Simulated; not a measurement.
# S, a composed functional: a self-consistent calculation at fixed positions

Program: an electronic-structure code (development build), plane waves with its own PAW datasets. The system is an isolated atom, molecule or cluster in a periodic box.

## Input

Lengths are in Å, energies in eV and positions fractional. Keys for the starting density, mixing and convergence are left out.

```yaml
crystal:
  lattice:
    - [9.649867, 0.0, 0.0]
    - [0.0, 9.347698, 0.0]
    - [0.0, 0.0, 8.682505]
  atoms:
    - { symbol: S, position: [0.06881, 0.575776, 0.29677] }
kpoints:
  mp_grid: { grid: [1, 1, 1], shift: [0.0, 0.0, 0.0] }
magnetization:
  spin_polarized: false
scf:
  occupations: { method: fermi_dirac }
  lower_state_search: "off"
hamiltonian:
  pseudopotentials: { kind: paw }
  xc: { exchange: r2scan, correlation: pbe }
basis:
  ecutwfc: 500
```

## Result

- Free energy: -901.5156 eV per cell, -901.5156 eV per atom (its zero depends on the PAW datasets)
- Energy extrapolated to zero smearing: -901.3247 eV per cell
- Valence electrons: 6
- k-points at the start of the run: 1
- Spin: not polarised

Electrons near each atom are the smooth valence density's integral over a sphere (radii in Å: S 1.32). The spheres may overlap, only waves up to 11 Å⁻¹ are summed, and the values aren't ionic charges.

| Atom | Electrons |
|---|---|
| S 1 | 4.71 |

Long-wave Fourier components of the smooth valence density, as its integral over the cell times exp(-iG·r), in electrons:

| h k l | d, Å | Re | Im |
|---|---|---|---|
| 1 0 0 | 9.650 | 4.99 | -2.30 |
| 0 1 0 | 9.348 | -4.85 | 2.50 |
| 0 0 1 | 8.682 | -1.56 | -5.15 |
| 1 1 0 | 6.714 | -3.08 | 3.95 |
| 1 -1 0 | 6.714 | -5.00 | -0.22 |
| 1 0 1 | 6.454 | -3.28 | -3.69 |
| 1 0 -1 | 6.454 | 0.68 | 4.89 |
| 0 1 1 | 6.362 | 3.42 | 3.52 |
| 0 1 -1 | 6.362 | -0.89 | -4.82 |
| 1 1 1 | 5.311 | 4.20 | 1.62 |
| 1 1 -1 | 5.311 | -2.59 | -3.68 |
| 1 -1 1 | 5.311 | 1.11 | 4.36 |
| 1 -1 -1 | 5.311 | 1.49 | -4.24 |
| 2 0 0 | 4.825 | 2.75 | -3.22 |

This state isn't known to be the ground state.
